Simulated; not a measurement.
# Hf2Fe4, PBE: a self-consistent calculation at fixed positions

Program: an electronic-structure code (development build), plane waves with its own PAW datasets. The cell is a known structure type with other elements put in, then strained and with its atoms displaced. It was generated, and needn't be a real material.

## Input

Lengths are in Å, energies in eV and positions fractional. Keys for the starting density, mixing and convergence are left out.

```yaml
crystal:
  lattice:
    - [0.235659, 3.436716, 3.530182]
    - [3.554675, 0.104533, 3.661308]
    - [3.585303, 3.598469, 0.073906]
  atoms:
    - { symbol: Hf, position: [0.988152, 0.990555, 0.009765] }
    - { symbol: Hf, position: [0.250643, 0.253666, 0.242656] }
    - { symbol: Fe, position: [0.621015, 0.612706, 0.625262] }
    - { symbol: Fe, position: [0.120221, 0.6281, 0.629375] }
    - { symbol: Fe, position: [0.620141, 0.612046, 0.149749] }
    - { symbol: Fe, position: [0.630097, 0.127402, 0.637523] }
kpoints:
  mp_grid: { grid: [5, 5, 5], shift: [0.5, 0.0, 0.0] }
magnetization:
  spin_polarized: false
scf:
  occupations: { method: fermi_dirac }
  lower_state_search: "off"
hamiltonian:
  pseudopotentials: { kind: paw }
  xc: pbe
basis:
  ecutwfc: 420
```

## Result

- Free energy: -49365.7333 eV per cell, -8227.6222 eV per atom (its zero depends on the PAW datasets)
- Energy extrapolated to zero smearing: -49365.5635 eV per cell
- Valence electrons: 116
- k-points at the start of the run: 63
- Spin: not polarised

Electrons near each atom are the smooth valence density's integral over a sphere (radii in Å: Hf 1.40, Fe 1.40). The spheres may overlap, only waves up to 11 Å⁻¹ are summed, and the values aren't ionic charges.

| Atom | Electrons |
|---|---|
| Hf 1 | 24.08 |
| Hf 2 | 24.12 |
| Fe 3 | 16.07 |
| Fe 4 | 16.12 |
| Fe 5 | 16.08 |
| Fe 6 | 16.10 |

Long-wave Fourier components of the smooth valence density, as its integral over the cell times exp(-iG·r), in electrons:

| h k l | d, Å | Re | Im |
|---|---|---|---|
| 1 1 1 | 4.191 | -1.25 | 6.14 |
| 0 0 1 | 4.075 | 2.21 | -3.42 |
| 0 1 0 | 4.020 | -0.10 | -2.07 |
| 1 0 0 | 3.825 | 1.60 | -0.13 |
| 1 1 0 | 3.554 | 2.98 | 3.19 |
| 1 0 1 | 3.457 | 0.45 | -0.60 |
| 0 1 1 | 3.440 | 2.44 | -0.51 |
| 1 2 1 | 2.549 | 30.9 | 1.60 |
| 1 1 2 | 2.539 | 30.6 | -0.35 |
| 0 1 -1 | 2.503 | 30.4 | -1.39 |
| 2 1 1 | 2.454 | 29.5 | -0.69 |
| 1 0 -1 | 2.401 | 29.2 | -0.43 |
| 1 -1 0 | 2.349 | 28.5 | -0.82 |
| 2 2 1 | 2.172 | 25.2 | -23.4 |

This state isn't known to be the ground state.
